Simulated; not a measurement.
# BrCd2N4, RPBE: a self-consistent calculation at fixed positions

Program: an electronic-structure code (development build), plane waves with its own PAW datasets. The system is an isolated atom, molecule or cluster in a periodic box.

## Input

Lengths are in Å, energies in eV and positions fractional. Keys for the starting density, mixing and convergence are left out.

```yaml
crystal:
  lattice:
    - [11.326773, 0.0, 0.0]
    - [0.0, 12.09324, 0.0]
    - [0.0, 0.0, 10.098433]
  atoms:
    - { symbol: Br, position: [0.383606768, 0.445424222, 0.364072146] }
    - { symbol: Cd, position: [0.581006861, 0.34845035, 0.490894796] }
    - { symbol: "N", position: [0.446964075, 0.29216925, 0.635544046] }
    - { symbol: "N", position: [0.688060067, 0.388579261, 0.349883275] }
    - { symbol: Cd, position: [0.432352551, 0.647237476, 0.507954293] }
    - { symbol: "N", position: [0.55165621, 0.70783075, 0.35205232] }
    - { symbol: "N", position: [0.311939933, 0.585478734, 0.650116725] }
kpoints:
  mp_grid: { grid: [1, 1, 1], shift: [0.0, 0.0, 0.0] }
magnetization:
  spin_polarized: false
scf:
  occupations: { method: fermi_dirac }
  lower_state_search: "off"
hamiltonian:
  pseudopotentials: { kind: paw }
  xc: rpbe
total_charge: -1
basis:
  ecutwfc: 420
```

## Result

- Free energy: -20840.0809 eV per cell, -2977.1544 eV per atom (its zero depends on the PAW datasets)
- Energy extrapolated to zero smearing: -20839.7162 eV per cell
- Valence electrons: 68
- k-points at the start of the run: 1
- Spin: not polarised

Electrons near each atom are the smooth valence density's integral over a sphere (radii in Å: Br 1.40, Cd 1.40, N 1.02). The spheres may overlap, only waves up to 11 Å⁻¹ are summed, and the values aren't ionic charges.

| Atom | Electrons |
|---|---|
| Br 1 | 5.97 |
| Cd 2 | 18.97 |
| N 3 | 4.22 |
| N 4 | 4.38 |
| Cd 5 | 18.77 |
| N 6 | 4.24 |
| N 7 | 4.26 |

Long-wave Fourier components of the smooth valence density, as its integral over the cell times exp(-iG·r), in electrons:

| h k l | d, Å | Re | Im |
|---|---|---|---|
| 0 1 0 | 12.093 | -40.1 | -3.28 |
| 1 0 0 | 11.327 | -52.6 | -3.11 |
| 0 0 1 | 10.098 | -54.4 | -5.43 |
| 1 1 0 | 8.267 | 43.7 | 5.31 |
| 1 -1 0 | 8.267 | 15.3 | 2.31 |
| 0 1 1 | 7.751 | 31.4 | 6.55 |
| 0 1 -1 | 7.751 | 32.2 | -1.89 |
| 1 0 1 | 7.538 | 51.3 | 5.29 |
| 1 0 -1 | 7.538 | 36.0 | -2.35 |
| 1 1 1 | 6.397 | -44.6 | -5.71 |
| 1 1 -1 | 6.397 | -31.1 | -0.52 |
| 1 -1 1 | 6.397 | -13.0 | -4.55 |
| 1 -1 -1 | 6.397 | -9.87 | 2.49 |
| 0 2 0 | 6.047 | -11.3 | 3.87 |

This state isn't known to be the ground state.
